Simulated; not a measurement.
# V2O4F12Ti2Ag2, RPBE: a self-consistent calculation at fixed positions

Program: an electronic-structure code (development build), plane waves with its own PAW datasets. The cell is a stack of two films. It was generated, and needn't be a real material.

## Input

Lengths are in Å, energies in eV and positions fractional. Keys for the starting density, mixing and convergence are left out.

```yaml
crystal:
  lattice:
    - [4.797208, -0.002025, -0.008142]
    - [-0.059809, -5.464998, 0.016981]
    - [-0.018708, -0.034093, 11.090709]
  atoms:
    - { symbol: V, position: [0.09946, 0.296929, 0.097787], spin: 2.0 }
    - { symbol: V, position: [0.638409, 0.791688, 0.109419], spin: 2.0 }
    - { symbol: O, position: [0.461295, 0.538605, 0.160445] }
    - { symbol: O, position: [0.989579, 0.600534, 0.035393] }
    - { symbol: O, position: [0.874445, 0.090546, 0.047277] }
    - { symbol: O, position: [0.344749, 0.040983, 0.141146] }
    - { symbol: F, position: [0.124486, 0.716746, 0.485744] }
    - { symbol: F, position: [0.672367, 0.345766, 0.851853] }
    - { symbol: F, position: [0.982222, 0.183858, 0.537672] }
    - { symbol: F, position: [0.460201, 0.839865, 0.915189] }
    - { symbol: Ti, position: [0.253173, 0.700002, 0.325315], spin: 1.0 }
    - { symbol: Ti, position: [0.80336, 0.30811, 0.697237], spin: 1.0 }
    - { symbol: F, position: [0.099699, 0.987286, 0.273059] }
    - { symbol: F, position: [0.638148, 0.556746, 0.658409] }
    - { symbol: F, position: [0.478037, 0.360463, 0.357588] }
    - { symbol: F, position: [0.968476, 0.994, 0.749015] }
    - { symbol: F, position: [0.583815, 0.871892, 0.377045] }
    - { symbol: F, position: [0.079227, 0.437127, 0.777911] }
    - { symbol: F, position: [0.013374, 0.504582, 0.262837] }
    - { symbol: F, position: [0.505745, 0.068028, 0.660442] }
    - { symbol: Ag, position: [0.760619, 0.194736, 0.340424] }
    - { symbol: Ag, position: [0.27325, 0.745674, 0.681129] }
kpoints:
  mp_grid: { grid: [4, 4, 2], shift: [0.5, 0.0, 0.5] }
magnetization:
  spin_polarized: true
scf:
  occupations: { method: fermi_dirac }
hamiltonian:
  pseudopotentials: { kind: paw }
  xc: rpbe
basis:
  ecutwfc: 420
```

## Result

- Free energy: -38039.0746 eV per cell, -1729.0488 eV per atom (its zero depends on the PAW datasets)
- Energy extrapolated to zero smearing: -38038.9775 eV per cell
- Valence electrons: 196
- k-points at the start of the run: 16
- Spin: collinear
- Total spin moment of the cell: about 0.2 μB

Electrons near each atom are the smooth valence density's integral over a sphere (radii in Å: V 1.40, O 0.95, F 0.96, Ti 1.40, Ag 1.40). The spheres may overlap, only waves up to 11 Å⁻¹ are summed, and the values aren't ionic charges. The spin moments are the program's own, from other spheres that don't overlap.

| Atom | Electrons | Spin moment, μB |
|---|---|---|
| V 1 | 13.27 | 0.32 |
| V 2 | 12.63 | 0.67 |
| O 3 | 5.71 | -0.06 |
| O 4 | 5.53 | -0.09 |
| O 5 | 5.68 | -0.06 |
| O 6 | 5.61 | -0.16 |
| F 7 | 6.69 | 0.00 |
| F 8 | 6.70 | -0.03 |
| F 9 | 6.68 | -0.01 |
| F 10 | 6.54 | -0.09 |
| Ti 11 | 12.27 | 0.02 |
| Ti 12 | 13.09 | 0.00 |
| F 13 | 6.79 | -0.02 |
| F 14 | 6.89 | -0.03 |
| F 15 | 6.98 | -0.01 |
| F 16 | 6.70 | -0.12 |
| F 17 | 6.76 | 0.00 |
| F 18 | 6.77 | -0.05 |
| F 19 | 6.84 | 0.00 |
| F 20 | 6.73 | -0.07 |
| Ag 21 | 19.11 | -0.05 |
| Ag 22 | 17.97 | -0.40 |

Long-wave Fourier components of the smooth valence density, as its integral over the cell times exp(-iG·r), in electrons:

| h k l | d, Å | Re | Im |
|---|---|---|---|
| 0 0 1 | 11.091 | -8.93 | -14.0 |
| 0 0 2 | 5.545 | -37.5 | -16.0 |
| 0 1 0 | 5.465 | 0.50 | -0.43 |
| 0 1 1 | 4.914 | -6.84 | -4.53 |
| 0 1 -1 | 4.890 | 1.70 | 5.74 |
| 1 0 0 | 4.797 | 6.84 | 1.61 |
| 1 0 -1 | 4.408 | 1.05 | 2.53 |
| 1 0 1 | 4.397 | 0.12 | 2.26 |
| 0 1 2 | 3.904 | 15.7 | 5.56 |
| 0 1 -2 | 3.880 | -3.02 | 3.14 |
| 0 0 3 | 3.697 | 39.3 | -30.7 |
| 1 0 -2 | 3.634 | 13.8 | 9.00 |
| 1 -1 0 | 3.624 | -41.3 | 25.7 |
| 1 0 2 | 3.622 | -9.91 | -1.53 |

This state isn't known to be the ground state.
